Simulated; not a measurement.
# NbGa2, r2SCAN: a self-consistent calculation at fixed positions

Program: an electronic-structure code (development build), plane waves with its own PAW datasets. The cell is a known structure type with other elements put in, at an estimated volume. It was generated, and needn't be a real material.

## Input

Lengths are in Å, energies in eV and positions fractional. Keys for the starting density, mixing and convergence are left out.

```yaml
crystal:
  lattice:
    - [2.09927464, 3.63604691, 0.0]
    - [-2.09927464, 3.63604691, 0.0]
    - [0.0, 0.0, 4.01913158]
  atoms:
    - { symbol: Nb, position: [0.0, 0.0, 0.0] }
    - { symbol: Ga, position: [0.3333, 0.3334, 0.5] }
    - { symbol: Ga, position: [0.6666, 0.6667, 0.5] }
kpoints:
  mp_grid: { grid: [5, 5, 5], shift: [0.0, 0.0, 0.0] }
magnetization:
  spin_polarized: false
scf:
  occupations: { method: fermi_dirac }
  lower_state_search: "off"
hamiltonian:
  pseudopotentials: { kind: paw }
  xc: r2scan
basis:
  ecutwfc: 500
```

## Result

- Free energy: -12143.2503 eV per cell, -4047.7501 eV per atom (its zero depends on the PAW datasets)
- Energy extrapolated to zero smearing: -12143.2259 eV per cell
- Valence electrons: 39
- k-points at the start of the run: 27
- Spin: not polarised

Electrons near each atom are the smooth valence density's integral over a sphere (radii in Å: Nb 1.40, Ga 1.40). The spheres may overlap, only waves up to 11 Å⁻¹ are summed, and the values aren't ionic charges.

| Atom | Electrons |
|---|---|
| Nb 1 | 10.97 |
| Ga 2 | 12.19 |
| Ga 3 | 12.19 |

Long-wave Fourier components of the smooth valence density, as its integral over the cell times exp(-iG·r), in electrons:

| h k l | d, Å | Re | Im |
|---|---|---|---|
| 0 0 1 | 4.019 | -12.1 | 0.00 |
| 0 1 0 | 3.636 | -1.96 | 0.00 |
| 1 0 0 | 3.636 | -1.96 | 0.00 |
| 1 1 0 | 3.636 | -1.95 | 0.00 |
| 0 1 1 | 2.696 | 14.4 | 0.00 |
| 0 1 -1 | 2.696 | 14.4 | 0.00 |
| 1 0 1 | 2.696 | 14.4 | 0.00 |
| 1 0 -1 | 2.696 | 14.4 | 0.00 |
| 1 1 1 | 2.696 | 14.4 | 0.00 |
| 1 1 -1 | 2.696 | 14.4 | 0.00 |
| 1 -1 0 | 2.099 | 18.4 | 0.01 |
| 1 2 0 | 2.099 | 18.4 | 0.00 |
| 2 1 0 | 2.099 | 18.4 | 0.00 |
| 0 0 2 | 2.010 | 17.6 | 0.00 |

This state isn't known to be the ground state.
